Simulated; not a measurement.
# V2P2, r2SCAN: a self-consistent calculation at fixed positions

Program: an electronic-structure code (development build), plane waves with its own PAW datasets. The cell matches entry 1539250 of the Crystallography Open Database, at 1.036 times its volume per atom.

## Input

Lengths are in Å, energies in eV and positions fractional. Keys for the starting density, mixing and convergence are left out.

```yaml
crystal:
  lattice:
    - [3.21796725, 0.0, 0.0]
    - [-1.60898362, 2.78684059, 0.0]
    - [0.0, 0.0, 6.29426298]
  atoms:
    - { symbol: V, position: [0.0, 0.0, 0.0] }
    - { symbol: V, position: [0.0, 0.0, 0.5] }
    - { symbol: P, position: [0.3333, 0.6667, 0.25] }
    - { symbol: P, position: [0.6666, 0.3333, 0.75] }
kpoints:
  mp_grid: { grid: [6, 6, 3], shift: [0.0, 0.0, 0.5] }
magnetization:
  spin_polarized: false
scf:
  occupations: { method: fermi_dirac }
  lower_state_search: "off"
hamiltonian:
  pseudopotentials: { kind: paw }
  xc: r2scan
basis:
  ecutwfc: 500
```

## Result

- Free energy: -7355.9585 eV per cell, -1838.9896 eV per atom (its zero depends on the PAW datasets)
- Energy extrapolated to zero smearing: -7355.9136 eV per cell
- Valence electrons: 36
- k-points at the start of the run: 26
- Spin: not polarised

Electrons near each atom are the smooth valence density's integral over a sphere (radii in Å: V 1.40, P 1.39). The spheres may overlap, only waves up to 11 Å⁻¹ are summed, and the values aren't ionic charges.

| Atom | Electrons |
|---|---|
| V 1 | 12.45 |
| V 2 | 12.45 |
| P 3 | 4.94 |
| P 4 | 4.94 |

Long-wave Fourier components of the smooth valence density, as its integral over the cell times exp(-iG·r), in electrons:

| h k l | d, Å | Re | Im |
|---|---|---|---|
| 0 0 2 | 3.147 | 13.2 | 0.00 |
| 1 0 0 | 2.787 | 14.2 | 0.00 |
| 1 -1 0 | 2.787 | 14.2 | 0.00 |
| 0 1 0 | 2.787 | 14.2 | 0.00 |
| 1 0 1 | 2.548 | -1.97 | 0.00 |
| 1 0 -1 | 2.548 | 1.97 | 0.00 |
| 1 -1 1 | 2.548 | 1.97 | 0.00 |
| 1 -1 -1 | 2.548 | -1.97 | 0.00 |
| 0 1 1 | 2.548 | 1.97 | 0.00 |
| 0 1 -1 | 2.548 | -1.97 | 0.00 |
| 1 0 2 | 2.086 | 12.3 | 0.00 |
| 1 0 -2 | 2.086 | 12.3 | 0.00 |
| 1 -1 2 | 2.086 | 12.3 | 0.00 |
| 1 -1 -2 | 2.086 | 12.3 | 0.00 |

This state isn't known to be the ground state.
